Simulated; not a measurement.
# In2Te3K2, r2SCAN: a self-consistent calculation at fixed positions

Program: an electronic-structure code (development build), plane waves with its own PAW datasets. The cell is a crystal's, with a point defect. It was generated, and needn't be a real material.

## Input

Lengths are in Å, energies in eV and positions fractional. Keys for the starting density, mixing and convergence are left out.

```yaml
crystal:
  lattice:
    - [-4.293359, 4.301483, 3.675394]
    - [4.299679, -4.332531, 3.718477]
    - [4.283652, 4.322824, -3.71119]
  atoms:
    - { symbol: In, position: [0.710778, 0.211711, 0.517486] }
    - { symbol: In, position: [0.241459, 0.754155, 0.532573] }
    - { symbol: Te, position: [0.700222, 0.231255, 0.866819] }
    - { symbol: Te, position: [0.247394, 0.353279, 0.556991] }
    - { symbol: Te, position: [0.801537, 0.677978, 0.512162] }
    - { symbol: K, position: [0.280621, 0.277784, 0.021254] }
    - { symbol: K, position: [0.753348, 0.760947, 0.969229] }
kpoints:
  mp_grid: { grid: [3, 3, 3], shift: [0.5, 0.5, 0.5] }
magnetization:
  spin_polarized: false
scf:
  occupations: { method: cold, width: 0.0409 }
  lower_state_search: "off"
hamiltonian:
  pseudopotentials: { kind: paw }
  xc: r2scan
basis:
  ecutwfc: 500
```

## Result

- Free energy: -35296.5631 eV per cell, -5042.3662 eV per atom (its zero depends on the PAW datasets)
- Energy extrapolated to zero smearing: -35296.5639 eV per cell
- Valence electrons: 92
- k-points at the start of the run: 14
- Spin: not polarised

Electrons near each atom are the smooth valence density's integral over a sphere (radii in Å: In 1.40, Te 1.40, K 1.40). The spheres may overlap, only waves up to 11 Å⁻¹ are summed, and the values aren't ionic charges.

| Atom | Electrons |
|---|---|
| In 1 | 11.44 |
| In 2 | 11.30 |
| Te 3 | 14.26 |
| Te 4 | 14.08 |
| Te 5 | 14.10 |
| K 6 | 7.82 |
| K 7 | 7.85 |

Long-wave Fourier components of the smooth valence density, as its integral over the cell times exp(-iG·r), in electrons:

| h k l | d, Å | Re | Im |
|---|---|---|---|
| 1 -1 0 | 6.090 | 0.01 | -4.52 |
| 0 0 1 | 6.077 | -24.7 | 20.0 |
| 0 1 -1 | 5.636 | 1.59 | -9.59 |
| 0 1 0 | 5.607 | -10.4 | -11.7 |
| 1 0 -1 | 5.597 | 0.59 | 11.4 |
| 1 0 0 | 5.590 | -2.95 | 12.1 |
| 1 -1 1 | 4.312 | 6.00 | -6.40 |
| 1 -1 -1 | 4.292 | 6.29 | 8.12 |
| 1 1 -1 | 3.697 | 4.48 | -9.12 |
| 1 -2 1 | 3.431 | 30.7 | -9.78 |
| 0 1 -2 | 3.424 | -12.3 | -2.29 |
| 1 -2 0 | 3.419 | -22.4 | -11.1 |
| 1 0 -2 | 3.410 | 21.6 | 4.25 |
| 2 -1 0 | 3.408 | 20.8 | -12.2 |

This state isn't known to be the ground state.
